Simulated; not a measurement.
# Hg6Si2F7, r2SCAN: a self-consistent calculation at fixed positions

Program: an electronic-structure code (development build), plane waves with its own PAW datasets. The cell is a known structure type with other elements put in, at an estimated volume. It was generated, and needn't be a real material.

## Input

Lengths are in Å, energies in eV and positions fractional. Keys for the starting density, mixing and convergence are left out.

```yaml
crystal:
  lattice:
    - [5.991508, 3.913467, 0.0]
    - [5.991508, -3.913467, 0.0]
    - [2.261095, 0.0, -5.673222]
  atoms:
    - { symbol: Hg, position: [0.114, 0.114, 0.951] }
    - { symbol: Hg, position: [0.886, 0.886, 0.049] }
    - { symbol: Hg, position: [0.3578, 0.8732, 0.4211] }
    - { symbol: Hg, position: [0.1268, 0.6422, 0.5789] }
    - { symbol: Hg, position: [0.6422, 0.1268, 0.5789] }
    - { symbol: Hg, position: [0.8732, 0.3578, 0.4211] }
    - { symbol: Si, position: [0.6491, 0.6491, 0.895] }
    - { symbol: Si, position: [0.3509, 0.3509, 0.105] }
    - { symbol: F, position: [0.303, 0.303, 0.887] }
    - { symbol: F, position: [0.697, 0.697, 0.113] }
    - { symbol: F, position: [0.479, 0.143, 0.272] }
    - { symbol: F, position: [0.857, 0.521, 0.728] }
    - { symbol: F, position: [0.521, 0.857, 0.728] }
    - { symbol: F, position: [0.143, 0.479, 0.272] }
    - { symbol: F, position: [0.5, 0.5, 0.0] }
kpoints:
  mp_grid: { grid: [3, 3, 3], shift: [0.5, 0.5, 0.5] }
magnetization:
  spin_polarized: false
scf:
  occupations: { method: gaussian, width: 0.2715 }
  lower_state_search: "off"
hamiltonian:
  pseudopotentials: { kind: paw }
  xc: r2scan
basis:
  ecutwfc: 500
```

## Result

- Free energy: -89906.3631 eV per cell, -5993.7575 eV per atom (its zero depends on the PAW datasets)
- Energy extrapolated to zero smearing: -89906.2921 eV per cell
- Valence electrons: 177
- k-points at the start of the run: 10
- Spin: not polarised

Electrons near each atom are the smooth valence density's integral over a sphere (radii in Å: Hg 1.40, Si 1.40, F 0.96). The spheres may overlap, only waves up to 11 Å⁻¹ are summed, and the values aren't ionic charges.

| Atom | Electrons |
|---|---|
| Hg 1 | 18.68 |
| Hg 2 | 18.68 |
| Hg 3 | 18.69 |
| Hg 4 | 18.69 |
| Hg 5 | 18.69 |
| Hg 6 | 18.69 |
| Si 7 | 7.09 |
| Si 8 | 7.09 |
| F 9 | 6.85 |
| F 10 | 6.85 |
| F 11 | 6.84 |
| F 12 | 6.84 |
| F 13 | 6.84 |
| F 14 | 6.84 |
| F 15 | 6.92 |

Long-wave Fourier components of the smooth valence density, as its integral over the cell times exp(-iG·r), in electrons:

| h k l | d, Å | Re | Im |
|---|---|---|---|
| 0 1 0 | 6.403 | 10.7 | 0.00 |
| 1 0 0 | 6.403 | 10.7 | 0.00 |
| 0 0 1 | 5.673 | -11.4 | 0.00 |
| 1 1 0 | 5.566 | -10.7 | 0.00 |
| 1 1 1 | 5.006 | -9.25 | 0.00 |
| 0 1 1 | 4.782 | 10.7 | 0.00 |
| 1 0 1 | 4.782 | 10.7 | 0.00 |
| 1 -1 0 | 3.913 | -21.1 | 0.00 |
| 0 1 -1 | 3.858 | 9.86 | 0.00 |
| 1 0 -1 | 3.858 | 9.86 | 0.00 |
| 1 2 1 | 3.433 | -4.91 | 0.00 |
| 2 1 1 | 3.433 | -4.91 | 0.00 |
| 1 1 -1 | 3.394 | 3.69 | 0.00 |
| 1 -1 1 | 3.221 | 88.9 | 0.00 |

This state isn't known to be the ground state.
